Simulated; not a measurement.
# NiMo2Se4, PBE: a self-consistent calculation at fixed positions

Program: an electronic-structure code (development build), plane waves with its own PAW datasets. The cell is a known structure type with other elements put in, then strained and with its atoms displaced. It was generated, and needn't be a real material.

## Input

Lengths are in Å, energies in eV and positions fractional. Keys for the starting density, mixing and convergence are left out.

```yaml
crystal:
  lattice:
    - [-0.017704, 3.460759, 0.008991]
    - [3.095538, -1.746198, 0.015446]
    - [0.228909, -0.03176, -11.610429]
  atoms:
    - { symbol: Ni, position: [0.969549, 0.00707, 0.003323] }
    - { symbol: Mo, position: [0.969039, 0.923819, 0.735003] }
    - { symbol: Mo, position: [0.087696, 0.137255, 0.267326] }
    - { symbol: Se, position: [0.360177, 0.702715, 0.641504] }
    - { symbol: Se, position: [0.658133, 0.332411, 0.362464] }
    - { symbol: Se, position: [0.306808, 0.666268, 0.118012] }
    - { symbol: Se, position: [0.648352, 0.314241, 0.899189] }
kpoints:
  mp_grid: { grid: [6, 6, 2], shift: [0.0, 0.5, 0.0] }
magnetization:
  spin_polarized: false
scf:
  occupations: { method: fermi_dirac }
  lower_state_search: "off"
hamiltonian:
  pseudopotentials: { kind: paw }
  xc: pbe
basis:
  ecutwfc: 420
```

## Result

- Free energy: -37625.0381 eV per cell, -5375.0054 eV per atom (its zero depends on the PAW datasets)
- Energy extrapolated to zero smearing: -37624.9335 eV per cell
- Valence electrons: 110
- k-points at the start of the run: 36
- Spin: not polarised

Electrons near each atom are the smooth valence density's integral over a sphere (radii in Å: Ni 1.38, Mo 1.40, Se 1.40). The spheres may overlap, only waves up to 11 Å⁻¹ are summed, and the values aren't ionic charges.

| Atom | Electrons |
|---|---|
| Ni 1 | 18.06 |
| Mo 2 | 13.21 |
| Mo 3 | 13.43 |
| Se 4 | 15.82 |
| Se 5 | 15.88 |
| Se 6 | 15.38 |
| Se 7 | 15.32 |

Long-wave Fourier components of the smooth valence density, as the integral over the cell of the density times exp(-iG·r), in electrons:

| h k l | d, Å | Re | Im |
|---|---|---|---|
| 0 0 1 | 11.611 | 19.0 | -1.39 |
| 0 0 2 | 5.806 | -6.09 | -0.83 |
| 0 0 3 | 3.870 | 31.0 | 0.05 |
| 0 1 0 | 3.086 | 7.41 | -2.68 |
| 1 -1 0 | 3.032 | 4.81 | 1.84 |
| 1 0 0 | 3.006 | 4.42 | -0.73 |
| 0 1 1 | 2.993 | -2.19 | 2.53 |
| 0 1 -1 | 2.973 | 22.9 | -6.18 |
| 1 -1 -1 | 2.941 | 7.75 | 1.97 |
| 1 -1 1 | 2.925 | 10.5 | 2.64 |
| 1 0 1 | 2.911 | 7.93 | 0.37 |
| 1 0 -1 | 2.908 | 16.0 | 3.14 |
| 0 0 4 | 2.903 | -11.9 | 3.71 |
| 0 1 2 | 2.740 | 40.2 | -2.72 |

This state isn't known to be the ground state. Spin polarisation was switched off, and a magnetic state may lie much lower.
